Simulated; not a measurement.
# Au3Ho, r2SCAN: a self-consistent calculation at fixed positions

Program: an electronic-structure code (development build), plane waves with its own PAW datasets. The cell is a known structure type with other elements put in, at an estimated volume. It was generated, and needn't be a real material.

## Input

Lengths are in Å, energies in eV and positions fractional. Keys for the starting density, mixing and convergence are left out.

```yaml
crystal:
  lattice:
    - [4.312247, 0.0, 0.0]
    - [0.0, 4.312247, 0.0]
    - [0.0, 0.0, 4.312247]
  atoms:
    - { symbol: Au, position: [0.0, 0.5, 0.5] }
    - { symbol: Au, position: [0.5, 0.0, 0.5] }
    - { symbol: Au, position: [0.5, 0.5, 0.0] }
    - { symbol: Ho, position: [0.0, 0.0, 0.0] }
kpoints:
  mp_grid: { grid: [4, 4, 4], shift: [0.5, 0.5, 0.5] }
magnetization:
  spin_polarized: false
scf:
  occupations: { method: fermi_dirac, width: 0.1195 }
  lower_state_search: standard
hamiltonian:
  pseudopotentials: { kind: paw }
  xc: r2scan
basis:
  ecutwfc: 500
```

## Result

- Free energy: -50820.7594 eV per cell, -12705.1899 eV per atom (its zero depends on the PAW datasets)
- Energy extrapolated to zero smearing: -50820.5000 eV per cell
- Valence electrons: 78
- k-points at the start of the run: 32 (the crystal's symmetry wasn't imposed)
- Spin: not polarised

Electrons near each atom are the smooth valence density's integral over a sphere (radii in Å: Au 1.40, Ho 1.40). The spheres may overlap, only waves up to 11 Å⁻¹ are summed, and the values aren't ionic charges.

| Atom | Electrons |
|---|---|
| Au 1 | 17.87 |
| Au 2 | 17.87 |
| Au 3 | 17.87 |
| Ho 4 | 18.94 |

Long-wave Fourier components of the smooth valence density, as its integral over the cell times exp(-iG·r), in electrons:

| h k l | d, Å | Re | Im |
|---|---|---|---|
| 0 0 1 | 4.312 | 1.53 | 0.00 |
| 0 1 0 | 4.312 | 1.53 | 0.00 |
| 1 0 0 | 4.312 | 1.53 | 0.00 |
| 0 1 1 | 3.049 | 1.81 | 0.00 |
| 0 1 -1 | 3.049 | 1.81 | 0.00 |
| 1 0 1 | 3.049 | 1.81 | 0.00 |
| 1 0 -1 | 3.049 | 1.81 | 0.00 |
| 1 1 0 | 3.049 | 1.81 | 0.00 |
| 1 -1 0 | 3.049 | 1.81 | 0.00 |
| 1 1 1 | 2.490 | 40.7 | 0.00 |
| 1 1 -1 | 2.490 | 40.7 | 0.00 |
| 1 -1 1 | 2.490 | 40.7 | 0.00 |
| 1 -1 -1 | 2.490 | 40.7 | 0.00 |
| 0 0 2 | 2.156 | 34.2 | 0.00 |

This state isn't known to be the ground state.
